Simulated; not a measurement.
# Sm2Cu2Ga6, PBE: a self-consistent calculation at fixed positions

Program: an electronic-structure code (development build), plane waves with its own PAW datasets. The cell is strained, with displaced atoms. It was generated, and needn't be a real material.

## Input

Lengths are in Å, energies in eV and positions fractional. Keys for the starting density, mixing and convergence are left out.

```yaml
crystal:
  lattice:
    - [-2.124839, 2.100256, 5.381869]
    - [4.218608, -0.028539, -0.000994]
    - [-0.057078, 8.497164, -0.060146]
  atoms:
    - { symbol: Sm, position: [0.254057, 0.116541, 0.917993] }
    - { symbol: Sm, position: [0.29083, 0.128609, 0.417136] }
    - { symbol: Cu, position: [0.011083, 0.566131, 0.279677] }
    - { symbol: Cu, position: [0.01142, 0.450889, 0.762863] }
    - { symbol: Ga, position: [0.821046, 0.307796, 0.562417] }
    - { symbol: Ga, position: [0.810043, 0.322345, 0.069981] }
    - { symbol: Ga, position: [0.812353, 0.951719, 0.308702] }
    - { symbol: Ga, position: [0.779363, 0.918563, 0.795566] }
    - { symbol: Ga, position: [0.507171, 0.729981, 0.645269] }
    - { symbol: Ga, position: [0.490572, 0.69894, 0.131901] }
kpoints:
  mp_grid: { grid: [4, 5, 3], shift: [0.5, 0.0, 0.0] }
magnetization:
  spin_polarized: false
scf:
  occupations: { method: fermi_dirac }
  lower_state_search: "off"
hamiltonian:
  pseudopotentials: { kind: paw }
  xc: pbe
basis:
  ecutwfc: 420
```

## Result

- Free energy: -52431.5255 eV per cell, -5243.1526 eV per atom (its zero depends on the PAW datasets)
- Energy extrapolated to zero smearing: -52430.6893 eV per cell
- Valence electrons: 148
- k-points at the start of the run: 30
- Spin: not polarised

Electrons near each atom are the smooth valence density's integral over a sphere (radii in Å: Sm 1.40, Cu 1.40, Ga 1.40). The spheres may overlap, only waves up to 11 Å⁻¹ are summed, and the values aren't ionic charges.

| Atom | Electrons |
|---|---|
| Sm 1 | 13.65 |
| Sm 2 | 13.65 |
| Cu 3 | 18.77 |
| Cu 4 | 18.82 |
| Ga 5 | 12.31 |
| Ga 6 | 12.14 |
| Ga 7 | 12.20 |
| Ga 8 | 12.33 |
| Ga 9 | 12.18 |
| Ga 10 | 12.01 |

Long-wave Fourier components of the smooth valence density, as its integral over the cell times exp(-iG·r), in electrons:

| h k l | d, Å | Re | Im |
|---|---|---|---|
| 0 0 1 | 7.944 | -2.27 | 0.64 |
| 1 0 1 | 5.452 | -2.78 | -2.47 |
| 1 0 0 | 5.396 | 23.9 | 14.8 |
| 0 0 2 | 3.972 | -26.0 | 4.11 |
| 1 0 2 | 3.934 | -7.08 | 12.2 |
| 1 -1 0 | 3.930 | -20.4 | 19.3 |
| 0 1 0 | 3.928 | -8.63 | -4.11 |
| 1 0 -1 | 3.871 | -0.80 | -0.52 |
| 1 -1 1 | 3.737 | -10.1 | 1.35 |
| 0 1 1 | 3.698 | 6.63 | 0.78 |
| 0 1 -1 | 3.367 | -8.58 | -0.67 |
| 1 -1 -1 | 3.340 | 15.7 | 0.05 |
| 1 -1 2 | 3.014 | 31.1 | -3.60 |
| 0 1 2 | 2.973 | 24.4 | -4.23 |

This state isn't known to be the ground state.
